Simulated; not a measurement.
# Pd2ZrAl3, PBE with spin-orbit coupling: a self-consistent calculation at fixed positions

Program: an electronic-structure code (development build), plane waves with its own PAW datasets. The cell is a known structure type with other elements put in, then strained and with its atoms displaced. It was generated, and needn't be a real material.

## Input

Lengths are in Å, energies in eV and positions fractional. Keys for the starting density, mixing and convergence are left out.

```yaml
crystal:
  lattice:
    - [5.224573, 0.03458, 0.004072]
    - [-2.582339, 4.589885, -0.025457]
    - [0.003125, -0.020752, 3.955792]
  atoms:
    - { symbol: Pd, position: [0.345887, 0.673581, 0.001838] }
    - { symbol: Pd, position: [0.672842, 0.340384, 0.000723] }
    - { symbol: Zr, position: [0.999935, 0.003954, 0.990781] }
    - { symbol: Al, position: [0.485454, 0.972938, 0.503084] }
    - { symbol: Al, position: [0.504637, 0.504604, 0.516875] }
    - { symbol: Al, position: [0.003477, 0.480972, 0.540716] }
kpoints:
  mp_grid: { grid: [4, 4, 5], shift: [0.5, 0.5, 0.0] }
magnetization:
  noncollinear: true
  spin_orbit: true
scf:
  occupations: { method: fermi_dirac }
hamiltonian:
  pseudopotentials: { kind: paw_fr }
  xc: pbe
basis:
  ecutwfc: 420
```

## Result

- Free energy: -19750.7574 eV per cell, -3291.7929 eV per atom (its zero depends on the PAW datasets)
- Energy extrapolated to zero smearing: -19750.7225 eV per cell
- Valence electrons: 57
- k-points at the start of the run: 40
- Spin: spinor wavefunctions, with every site's spin moment under 0.01 μB

Electrons near each atom are the smooth valence density's integral over a sphere (radii in Å: Pd 1.40, Zr 1.40, Al 1.40). The spheres may overlap, only waves up to 11 Å⁻¹ are summed, and the values aren't ionic charges.

| Atom | Electrons |
|---|---|
| Pd 1 | 17.76 |
| Pd 2 | 17.66 |
| Zr 3 | 9.82 |
| Al 4 | 2.61 |
| Al 5 | 2.66 |
| Al 6 | 2.63 |

Long-wave Fourier components of the smooth valence density, as its integral over the cell times exp(-iG·r), in electrons:

| h k l | d, Å | Re | Im |
|---|---|---|---|
| 0 1 0 | 4.607 | -7.80 | 0.57 |
| 1 0 0 | 4.570 | -8.25 | 0.78 |
| 1 -1 0 | 4.519 | -7.20 | 0.78 |
| 0 0 1 | 3.956 | 31.9 | 0.71 |
| 0 1 -1 | 3.017 | -5.42 | 0.09 |
| 1 0 -1 | 2.996 | -5.60 | 0.27 |
| 1 -1 1 | 2.986 | -4.88 | 0.50 |
| 0 1 1 | 2.986 | -5.21 | 0.53 |
| 1 0 1 | 2.986 | -5.73 | 1.28 |
| 1 -1 -1 | 2.967 | -4.96 | -0.15 |
| 1 1 0 | 2.663 | 25.6 | -2.42 |
| 1 -2 0 | 2.632 | 25.4 | 0.86 |
| 2 -1 0 | 2.612 | 25.1 | -1.35 |
| 0 2 0 | 2.303 | -4.82 | 0.61 |

This state isn't known to be the ground state.
